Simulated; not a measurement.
# Ti2In2, PBE: a self-consistent calculation at fixed positions

Program: an electronic-structure code (development build), plane waves with its own PAW datasets. The cell is a known structure type with other elements put in, at an estimated volume. It was generated, and needn't be a real material.

## Input

Lengths are in Å, energies in eV and positions fractional. Keys for the starting density, mixing and convergence are left out.

```yaml
crystal:
  lattice:
    - [4.5229, 0.0, 0.0]
    - [0.0, 4.5229, 0.0]
    - [0.0, 0.0, 4.337244]
  atoms:
    - { symbol: Ti, position: [0.0, 0.5, 0.5] }
    - { symbol: Ti, position: [0.5, 0.0, 0.5] }
    - { symbol: In, position: [0.0, 0.0, 0.0] }
    - { symbol: In, position: [0.5, 0.5, 0.0] }
kpoints:
  mp_grid: { grid: [4, 4, 4], shift: [0.0, 0.0, 0.0] }
magnetization:
  spin_polarized: false
scf:
  occupations: { method: fermi_dirac, width: 0.1284 }
  lower_state_search: "off"
hamiltonian:
  pseudopotentials: { kind: paw }
  xc: pbe
basis:
  ecutwfc: 420
```

## Result

- Free energy: -16195.3009 eV per cell, -4048.8252 eV per atom (its zero depends on the PAW datasets)
- Energy extrapolated to zero smearing: -16195.1796 eV per cell
- Valence electrons: 50
- k-points at the start of the run: 18
- Spin: not polarised

Electrons near each atom are the smooth valence density's integral over a sphere (radii in Å: Ti 1.40, In 1.40). The spheres may overlap, only waves up to 11 Å⁻¹ are summed, and the values aren't ionic charges.

| Atom | Electrons |
|---|---|
| Ti 1 | 10.58 |
| Ti 2 | 10.58 |
| In 3 | 11.50 |
| In 4 | 11.50 |

Long-wave Fourier components of the smooth valence density, as its integral over the cell times exp(-iG·r), in electrons:

| h k l | d, Å | Re | Im |
|---|---|---|---|
| 0 0 1 | 4.337 | 1.12 | 0.00 |
| 1 1 0 | 3.198 | 0.86 | 0.00 |
| 1 -1 0 | 3.198 | 0.86 | 0.00 |
| 1 1 1 | 2.574 | 25.6 | 0.00 |
| 1 1 -1 | 2.574 | 25.6 | 0.00 |
| 1 -1 1 | 2.574 | 25.6 | 0.00 |
| 1 -1 -1 | 2.574 | 25.6 | 0.00 |
| 0 2 0 | 2.261 | 22.2 | 0.00 |
| 2 0 0 | 2.261 | 22.2 | 0.00 |
| 0 0 2 | 2.169 | 21.3 | 0.00 |
| 0 2 1 | 2.005 | -0.23 | 0.00 |
| 0 2 -1 | 2.005 | -0.23 | 0.00 |
| 2 0 1 | 2.005 | -0.23 | 0.00 |
| 2 0 -1 | 2.005 | -0.23 | 0.00 |

This state isn't known to be the ground state.
